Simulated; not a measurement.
# K2Ni2I6, PBE: a self-consistent calculation at fixed positions

Program: an electronic-structure code (development build), plane waves with its own PAW datasets. The cell is a known structure type with other elements put in, then strained and with its atoms displaced. It was generated, and needn't be a real material.

## Input

Lengths are in Å, energies in eV and positions fractional. Keys for the starting density, mixing and convergence are left out.

```yaml
crystal:
  lattice:
    - [7.88405, -0.304755, 0.232933]
    - [-4.205951, 6.664475, -0.14205]
    - [0.195139, -0.024748, 6.686322]
  atoms:
    - { symbol: K, position: [0.286452, 0.667841, 0.749357] }
    - { symbol: K, position: [0.697372, 0.348652, 0.218086] }
    - { symbol: Ni, position: [0.007785, 0.022035, 0.001992] }
    - { symbol: Ni, position: [0.033424, 0.017355, 0.515568] }
    - { symbol: I, position: [0.190276, 0.336264, 0.204088] }
    - { symbol: I, position: [0.856273, 0.179929, 0.764782] }
    - { symbol: I, position: [0.685466, 0.796234, 0.272285] }
    - { symbol: I, position: [0.839534, 0.679175, 0.746047] }
    - { symbol: I, position: [0.122944, 0.811485, 0.224595] }
    - { symbol: I, position: [0.260669, 0.106025, 0.763809] }
kpoints:
  mp_grid: { grid: [3, 3, 3], shift: [0.5, 0.0, 0.5] }
magnetization:
  spin_polarized: false
scf:
  occupations: { method: fermi_dirac }
  lower_state_search: "off"
hamiltonian:
  pseudopotentials: { kind: paw }
  xc: pbe
basis:
  ecutwfc: 420
```

## Result

- Free energy: -59836.2795 eV per cell, -5983.6279 eV per atom (its zero depends on the PAW datasets)
- Energy extrapolated to zero smearing: -59836.1279 eV per cell
- Valence electrons: 156
- k-points at the start of the run: 14
- Spin: not polarised

Electrons near each atom are the smooth valence density's integral over a sphere (radii in Å: K 1.40, Ni 1.38, I 1.40). The spheres may overlap, only waves up to 11 Å⁻¹ are summed, and the values aren't ionic charges.

| Atom | Electrons |
|---|---|
| K 1 | 7.79 |
| K 2 | 7.80 |
| Ni 3 | 17.79 |
| Ni 4 | 17.53 |
| I 5 | 15.14 |
| I 6 | 15.11 |
| I 7 | 15.09 |
| I 8 | 15.11 |
| I 9 | 15.13 |
| I 10 | 15.33 |

Long-wave Fourier components of the smooth valence density, as its integral over the cell times exp(-iG·r), in electrons:

| h k l | d, Å | Re | Im |
|---|---|---|---|
| 1 -1 0 | 6.970 | 48.6 | -5.27 |
| 0 0 1 | 6.678 | 8.51 | 2.37 |
| 1 0 0 | 6.500 | 55.6 | -5.64 |
| 0 1 0 | 6.497 | 39.0 | 2.46 |
| 1 -1 1 | 4.957 | 6.59 | -2.00 |
| 1 0 1 | 4.769 | -0.40 | 4.10 |
| 1 -1 -1 | 4.697 | -7.85 | 6.29 |
| 0 1 -1 | 4.666 | -12.2 | -16.9 |
| 0 1 1 | 4.647 | 10.4 | 3.27 |
| 1 0 -1 | 4.554 | 8.59 | -10.8 |
| 2 -1 0 | 3.928 | 19.3 | -8.79 |
| 1 -2 0 | 3.926 | 14.4 | -5.29 |
| 1 1 0 | 3.673 | 18.9 | -12.2 |
| 2 -2 0 | 3.485 | 2.11 | -0.53 |

This state isn't known to be the ground state.
